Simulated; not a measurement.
# SiFe2V, a composed functional: a self-consistent calculation at fixed positions

Program: an electronic-structure code (development build), plane waves with its own PAW datasets. The cell is strained, with displaced atoms. It was generated, and needn't be a real material.

## Input

Lengths are in Å, energies in eV and positions fractional. Keys for the starting density, mixing and convergence are left out.

```yaml
crystal:
  lattice:
    - [-0.009911, 2.797119, 2.939801]
    - [2.688655, 0.039906, 2.889984]
    - [2.684026, 2.742672, 0.044536]
  atoms:
    - { symbol: Si, position: [0.504, 0.507054, 0.478397] }
    - { symbol: Fe, position: [0.252035, 0.244857, 0.254502] }
    - { symbol: Fe, position: [0.735725, 0.755782, 0.747357] }
    - { symbol: V, position: [0.995842, 0.009259, 0.983922] }
kpoints:
  mp_grid: { grid: [3, 3, 3], shift: [0, 0, 0] }
magnetization:
  spin_polarized: false
scf:
  occupations: { method: fermi_dirac }
hamiltonian:
  pseudopotentials: { kind: paw }
  xc:
    exchange: hjs_pbesol
    correlation: pbesol
    exx: { coeff: 0.235, omega: 0.16 }
basis:
  ecutwfc: 420
```

## Result

The hybrid ran on the mesh above. Its free energy and density were then corrected to a 6×6×6 mesh, by adding the change that a PBEsol run showed between the two meshes.

- Free energy: -12429.6066 eV per cell, -3107.4017 eV per atom (its zero depends on the PAW datasets)
- Valence electrons: 49
- k-points at the start of the run: 14
- Spin: not polarised

Electrons near each atom are the smooth valence density's integral over a sphere (radii in Å: Si 1.40, Fe 1.40, V 1.40). The spheres may overlap, only waves up to 11 Å⁻¹ are summed, and the values aren't ionic charges.

| Atom | Electrons |
|---|---|
| Si 1 | 4.10 |
| Fe 2 | 16.61 |
| Fe 3 | 16.61 |
| V 4 | 12.87 |

Long-wave Fourier components of the smooth valence density, as the integral over the cell of the density times exp(-iG·r), in electrons:

| h k l | d, Å | Re | Im |
|---|---|---|---|
| 1 0 0 | 3.246 | 6.21 | 0.22 |
| 1 1 1 | 3.230 | 8.38 | 0.54 |
| 0 1 0 | 3.172 | 8.21 | -0.45 |
| 0 0 1 | 3.164 | 6.81 | 0.70 |
| 1 1 0 | 2.891 | -13.5 | -1.17 |
| 1 0 1 | 2.749 | -13.3 | 0.39 |
| 0 1 1 | 2.691 | -13.2 | 0.58 |
| 2 1 1 | 2.026 | 22.5 | 1.71 |
| 1 0 -1 | 1.972 | 21.9 | 0.32 |
| 1 2 1 | 1.968 | 21.9 | 0.53 |
| 0 1 -1 | 1.960 | 21.7 | -0.80 |
| 1 -1 0 | 1.928 | 21.3 | 1.10 |
| 1 1 2 | 1.918 | 21.2 | 1.28 |
| 2 1 0 | 1.742 | 5.77 | 0.04 |

This state isn't known to be the ground state. Spin polarisation was switched off, and a magnetic state may lie much lower.
